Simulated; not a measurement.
# Rb2Ga2Se4, r2SCAN: a self-consistent calculation at fixed positions

Program: an electronic-structure code (development build), plane waves with its own PAW datasets. The cell is a known structure type with other elements put in, at an estimated volume. It was generated, and needn't be a real material.

## Input

Lengths are in Å, energies in eV and positions fractional. Keys for the starting density, mixing and convergence are left out.

```yaml
crystal:
  lattice:
    - [0.0, 0.0, 6.672077]
    - [4.186554, -4.186554, 3.336039]
    - [4.186554, 4.186554, -3.336039]
  atoms:
    - { symbol: Rb, position: [0.25, 0.0, 0.0] }
    - { symbol: Rb, position: [0.75, 0.0, 0.0] }
    - { symbol: Ga, position: [0.75, 0.5, 0.5] }
    - { symbol: Ga, position: [0.25, 0.5, 0.5] }
    - { symbol: Se, position: [0.657, 0.5, 0.814] }
    - { symbol: Se, position: [0.157, 0.186, 0.5] }
    - { symbol: Se, position: [0.343, 0.5, 0.186] }
    - { symbol: Se, position: [0.843, 0.814, 0.5] }
kpoints:
  mp_grid: { grid: [4, 3, 3], shift: [0.0, 0.0, 0.0] }
magnetization:
  spin_polarized: false
scf:
  occupations: { method: fermi_dirac }
  lower_state_search: "off"
hamiltonian:
  pseudopotentials: { kind: paw }
  xc: r2scan
basis:
  ecutwfc: 500
```

## Result

- Free energy: -36057.7786 eV per cell, -4507.2223 eV per atom (its zero depends on the PAW datasets)
- Energy extrapolated to zero smearing: -36057.7786 eV per cell
- Valence electrons: 108
- k-points at the start of the run: 14
- Spin: not polarised

Electrons near each atom are the smooth valence density's integral over a sphere (radii in Å: Rb 1.40, Ga 1.40, Se 1.40). The spheres may overlap, only waves up to 11 Å⁻¹ are summed, and the values aren't ionic charges.

| Atom | Electrons |
|---|---|
| Rb 1 | 7.49 |
| Rb 2 | 7.49 |
| Ga 3 | 11.95 |
| Ga 4 | 11.95 |
| Se 5 | 15.04 |
| Se 6 | 15.04 |
| Se 7 | 15.04 |
| Se 8 | 15.04 |

Long-wave Fourier components of the smooth valence density, as the integral over the cell of the density times exp(-iG·r), in electrons:

| h k l | d, Å | Re | Im |
|---|---|---|---|
| 0 0 1 | 5.921 | -26.5 | 0.00 |
| 0 1 0 | 5.921 | -26.5 | 0.00 |
| 0 1 -1 | 4.187 | 12.1 | 0.00 |
| 0 1 1 | 4.187 | 12.1 | 0.00 |
| 2 1 -1 | 3.336 | 18.5 | 0.00 |
| 1 1 -2 | 3.265 | -35.3 | 0.00 |
| 1 0 -2 | 3.265 | 35.3 | 0.00 |
| 1 2 -1 | 3.265 | 35.3 | 0.00 |
| 1 0 1 | 3.265 | -35.3 | 0.00 |
| 1 1 1 | 3.265 | 35.3 | 0.00 |
| 1 2 0 | 3.265 | -35.3 | 0.00 |
| 1 -1 0 | 3.265 | 35.3 | 0.00 |
| 1 -1 -1 | 3.265 | -35.3 | 0.00 |
| 0 0 2 | 2.960 | 32.3 | 0.00 |

This state isn't known to be the ground state.
